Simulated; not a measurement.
# Nb2O6Sr2, r2SCAN +U: a self-consistent calculation at fixed positions

Program: an electronic-structure code (development build), plane waves with its own PAW datasets. The cell is a known structure type with other elements put in, at an estimated volume. It was generated, and needn't be a real material.

## Input

Lengths are in Å, energies in eV and positions fractional. Keys for the starting density, mixing and convergence are left out.

```yaml
crystal:
  lattice:
    - [4.07634954, 0.0, 0.0]
    - [0.0, 4.07634954, 0.0]
    - [0.0, 0.0, 8.15269907]
  atoms:
    - { symbol: Nb, position: [0.0, 0.0, 0.0], spin: 1.0 }
    - { symbol: Nb, position: [0.0, 0.0, 0.5], spin: 1.0 }
    - { symbol: O, position: [0.5, 0.0, 0.0] }
    - { symbol: O, position: [0.5, 0.0, 0.5] }
    - { symbol: O, position: [0.0, 0.5, 0.0] }
    - { symbol: O, position: [0.0, 0.5, 0.5] }
    - { symbol: O, position: [0.0, 0.0, 0.25] }
    - { symbol: O, position: [0.0, 0.0, 0.75] }
    - { symbol: Sr, position: [0.5, 0.5, 0.25] }
    - { symbol: Sr, position: [0.5, 0.5, 0.75] }
kpoints:
  mp_grid: { grid: [5, 5, 3], shift: [0.0, 0.0, 0.0] }
magnetization:
  spin_polarized: true
scf:
  occupations: { method: fermi_dirac, width: 0.0325 }
hamiltonian:
  pseudopotentials: { kind: paw }
  xc: r2scan
  hubbard:
    projectors: all-electron-ortho-atomic
    sites: [{ species: Nb, l: d, u_eff: 2.73 }]
basis:
  ecutwfc: 500
```

## Result

- Free energy: -19658.3954 eV per cell, -1965.8395 eV per atom (its zero depends on the PAW datasets)
- Energy extrapolated to zero smearing: -19658.3928 eV per cell
- Valence electrons: 82
- k-points at the start of the run: 38 (the crystal's symmetry wasn't imposed)
- Spin: collinear
- Total spin moment of the cell: about 2.0 μB

Electrons near each atom are the smooth valence density's integral over a sphere (radii in Å: Nb 1.40, O 0.95, Sr 1.40). The spheres may overlap, only waves up to 11 Å⁻¹ are summed, and the values aren't ionic charges. The spin moments are the program's own, from other spheres that don't overlap.

| Atom | Electrons | Spin moment, μB |
|---|---|---|
| Nb 1 | 11.82 | 0.53 |
| Nb 2 | 11.82 | 0.53 |
| O 3 | 5.78 | -0.04 |
| O 4 | 5.79 | -0.03 |
| O 5 | 5.79 | -0.03 |
| O 6 | 5.78 | -0.04 |
| O 7 | 5.79 | -0.03 |
| O 8 | 5.79 | -0.03 |
| Sr 9 | 7.97 | 0.01 |
| Sr 10 | 7.97 | 0.01 |

Long-wave Fourier components of the smooth valence density, as its integral over the cell times exp(-iG·r), in electrons:

| h k l | d, Å | Re | Im |
|---|---|---|---|
| 0 1 0 | 4.076 | 15.5 | 0.00 |
| 1 0 0 | 4.076 | 15.5 | 0.00 |
| 0 0 2 | 4.076 | 15.5 | 0.00 |
| 0 1 1 | 3.646 | 0.03 | 0.00 |
| 0 1 -1 | 3.646 | 0.03 | 0.00 |
| 1 0 1 | 3.646 | -0.03 | 0.00 |
| 1 0 -1 | 3.646 | -0.03 | 0.00 |
| 1 1 0 | 2.882 | 12.7 | 0.00 |
| 1 -1 0 | 2.882 | 12.7 | 0.00 |
| 0 1 2 | 2.882 | 12.7 | 0.00 |
| 0 1 -2 | 2.882 | 12.7 | 0.00 |
| 1 0 2 | 2.882 | 12.7 | 0.00 |
| 1 0 -2 | 2.882 | 12.7 | 0.00 |
| 1 1 2 | 2.353 | -19.0 | 0.00 |

This state isn't known to be the ground state.
